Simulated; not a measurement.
# Pd2Bi4, HSE06: a self-consistent calculation at fixed positions

Program: an electronic-structure code (development build), plane waves with its own PAW datasets. The cell is strained, with displaced atoms. It was generated, and needn't be a real material.

## Input

Lengths are in Å, energies in eV and positions fractional. Keys for the starting density, mixing and convergence are left out.

```yaml
crystal:
  lattice:
    - [-0.02737, 6.783164, 0.0134]
    - [3.370046, -0.013685, -0.019584]
    - [1.715995, 1.676012, -6.47569]
  atoms:
    - { symbol: Pd, position: [0.053716, 0.088606, 0.920385] }
    - { symbol: Pd, position: [0.48352, 0.028215, 0.990843] }
    - { symbol: Bi, position: [0.155593, 0.363087, 0.342434] }
    - { symbol: Bi, position: [0.70252, 0.353024, 0.199573] }
    - { symbol: Bi, position: [0.313574, 0.57886, 0.725352] }
    - { symbol: Bi, position: [0.787371, 0.678005, 0.704026] }
kpoints:
  mp_grid: { grid: [2, 4, 2], shift: [0, 0, 0] }
magnetization:
  spin_polarized: false
scf:
  occupations: { method: fermi_dirac }
hamiltonian:
  pseudopotentials: { kind: paw }
  xc: hse06
basis:
  ecutwfc: 420
```

## Result

The hybrid ran on the mesh above. Its free energy and density were then corrected to a 3×6×3 mesh, by adding the change that a PBE run showed between the two meshes.

- Free energy: -63551.7744 eV per cell, -10591.9624 eV per atom (its zero depends on the PAW datasets)
- Valence electrons: 96
- k-points at the start of the run: 12
- Spin: not polarised

Electrons near each atom are the smooth valence density's integral over a sphere (radii in Å: Pd 1.40, Bi 1.40). The spheres may overlap, only waves up to 11 Å⁻¹ are summed, and the values aren't ionic charges.

| Atom | Electrons |
|---|---|
| Pd 1 | 17.53 |
| Pd 2 | 17.37 |
| Bi 3 | 12.71 |
| Bi 4 | 12.81 |
| Bi 5 | 13.07 |
| Bi 6 | 12.79 |

Long-wave Fourier components of the smooth valence density, as its integral over the cell times exp(-iG·r), in electrons:

| h k l | d, Å | Re | Im |
|---|---|---|---|
| 1 0 0 | 6.568 | 0.54 | -4.83 |
| 0 0 1 | 6.469 | 21.9 | 10.8 |
| 1 0 1 | 5.322 | -2.48 | 3.21 |
| 1 0 -1 | 4.122 | -10.9 | -1.23 |
| 2 0 0 | 3.284 | -2.04 | -8.02 |
| 2 0 1 | 3.277 | 5.94 | -1.99 |
| 0 1 1 | 3.270 | 5.17 | -5.13 |
| 0 1 0 | 3.252 | 0.82 | -10.3 |
| 1 0 2 | 3.240 | 12.6 | 7.52 |
| 0 0 2 | 3.234 | -6.49 | 7.40 |
| 1 -1 0 | 3.003 | 2.93 | 3.37 |
| 1 1 1 | 2.991 | 1.84 | -7.68 |
| 1 -1 -1 | 2.868 | -1.53 | -18.6 |
| 1 1 0 | 2.833 | -5.99 | -6.60 |

This state isn't known to be the ground state.
